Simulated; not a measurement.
# Sb2YbMg2, PBE: a self-consistent calculation at fixed positions

Program: an electronic-structure code (development build), plane waves with its own PAW datasets. The cell is strained, with displaced atoms. It was generated, and needn't be a real material.

## Input

Lengths are in Å, energies in eV and positions fractional. Keys for the starting density, mixing and convergence are left out.

```yaml
crystal:
  lattice:
    - [4.742702, 0.035257, -0.045397]
    - [-2.340818, 3.981949, 0.002652]
    - [-0.073611, -0.037534, 7.721879]
  atoms:
    - { symbol: Sb, position: [0.641149, 0.329826, 0.235054] }
    - { symbol: Sb, position: [0.348849, 0.63446, 0.782208] }
    - { symbol: Yb, position: [0.996192, 0.966907, 0.967925] }
    - { symbol: Mg, position: [0.650361, 0.364806, 0.609907] }
    - { symbol: Mg, position: [0.344442, 0.709761, 0.345709] }
kpoints:
  mp_grid: { grid: [5, 5, 3], shift: [0.5, 0.0, 0.0] }
magnetization:
  spin_polarized: false
scf:
  occupations: { method: gaussian, width: 0.2204 }
  lower_state_search: "off"
hamiltonian:
  pseudopotentials: { kind: paw }
  xc: pbe
basis:
  ecutwfc: 420
```

## Result

- Free energy: -30614.3814 eV per cell, -6122.8763 eV per atom (its zero depends on the PAW datasets)
- Energy extrapolated to zero smearing: -30614.3693 eV per cell
- Valence electrons: 74
- k-points at the start of the run: 38
- Spin: not polarised

Electrons near each atom are the smooth valence density's integral over a sphere (radii in Å: Sb 1.40, Yb 1.40, Mg 1.40). The spheres may overlap, only waves up to 11 Å⁻¹ are summed, and the values aren't ionic charges.

| Atom | Electrons |
|---|---|
| Sb 1 | 13.26 |
| Sb 2 | 13.27 |
| Yb 3 | 22.03 |
| Mg 4 | 8.84 |
| Mg 5 | 8.88 |

Long-wave Fourier components of the smooth valence density, as its integral over the cell times exp(-iG·r), in electrons:

| h k l | d, Å | Re | Im |
|---|---|---|---|
| 0 0 1 | 7.721 | 13.5 | 2.52 |
| 1 0 0 | 4.106 | -3.57 | -0.12 |
| 1 -1 0 | 4.052 | 5.10 | -4.72 |
| 0 1 0 | 3.999 | -1.22 | 4.19 |
| 0 0 2 | 3.860 | -4.65 | 9.22 |
| 1 0 -1 | 3.658 | 14.9 | -6.66 |
| 1 -1 -1 | 3.605 | 30.0 | -7.92 |
| 1 0 1 | 3.593 | 28.6 | 3.19 |
| 1 -1 1 | 3.571 | 11.5 | 8.62 |
| 0 1 -1 | 3.565 | 27.8 | 4.46 |
| 0 1 1 | 3.537 | 12.9 | 4.74 |
| 1 0 -2 | 2.843 | 10.6 | -2.33 |
| 1 -1 -2 | 2.811 | 35.4 | -8.86 |
| 0 1 -2 | 2.791 | 39.2 | -6.42 |

This state isn't known to be the ground state.
